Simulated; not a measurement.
# Pu2O2Cl2, PBE: a self-consistent calculation at fixed positions

Program: an electronic-structure code (development build), plane waves with its own PAW datasets. The cell matches entry 9009179 of the Crystallography Open Database, at 1.043 times its volume per atom.

## Input

Lengths are in Å, energies in eV and positions fractional. Keys for the starting density, mixing and convergence are left out.

```yaml
crystal:
  lattice:
    - [4.069002, 0.0, 0.0]
    - [0.0, 4.069002, 0.0]
    - [0.0, 0.0, 6.8885]
  atoms:
    - { symbol: Pu, position: [0.0, 0.5, 0.18] }
    - { symbol: Pu, position: [0.5, 0.0, 0.82] }
    - { symbol: O, position: [0.0, 0.0, 0.0] }
    - { symbol: O, position: [0.5, 0.5, 0.0] }
    - { symbol: Cl, position: [0.0, 0.5, 0.64] }
    - { symbol: Cl, position: [0.5, 0.0, 0.36] }
kpoints:
  mp_grid: { grid: [5, 5, 3], shift: [0.0, 0.0, 0.5] }
magnetization:
  spin_polarized: false
scf:
  occupations: { method: fermi_dirac }
  lower_state_search: "off"
hamiltonian:
  pseudopotentials: { kind: paw }
  xc: pbe
basis:
  ecutwfc: 420
```

## Result

- Free energy: -33443.2652 eV per cell, -5573.8775 eV per atom (its zero depends on the PAW datasets)
- Energy extrapolated to zero smearing: -33442.6811 eV per cell
- Valence electrons: 58
- k-points at the start of the run: 12
- Spin: not polarised

Electrons near each atom are the smooth valence density's integral over a sphere (radii in Å: Pu 1.40, O 0.95, Cl 1.28). The spheres may overlap, only waves up to 11 Å⁻¹ are summed, and the values aren't ionic charges.

| Atom | Electrons |
|---|---|
| Pu 1 | 13.19 |
| Pu 2 | 13.19 |
| O 3 | 5.67 |
| O 4 | 5.67 |
| Cl 5 | 6.23 |
| Cl 6 | 6.23 |

Long-wave Fourier components of the smooth valence density, as the integral over the cell of the density times exp(-iG·r), in electrons:

| h k l | d, Å | Re | Im |
|---|---|---|---|
| 0 0 1 | 6.888 | 15.1 | 0.00 |
| 0 1 1 | 3.503 | 0.00 | 9.51 |
| 0 1 -1 | 3.503 | 0.00 | -9.51 |
| 1 0 1 | 3.503 | 0.00 | -9.51 |
| 1 0 -1 | 3.503 | 0.00 | 9.51 |
| 0 0 2 | 3.444 | -2.90 | 0.00 |
| 1 1 0 | 2.877 | -11.9 | 0.00 |
| 1 -1 0 | 2.877 | -11.9 | 0.00 |
| 1 1 1 | 2.655 | 6.62 | 0.00 |
| 1 1 -1 | 2.655 | 6.62 | 0.00 |
| 1 -1 1 | 2.655 | 6.62 | 0.00 |
| 1 -1 -1 | 2.655 | 6.62 | 0.00 |
| 0 1 2 | 2.629 | 0.00 | 15.1 |
| 0 1 -2 | 2.629 | 0.00 | -15.1 |

This state isn't known to be the ground state.
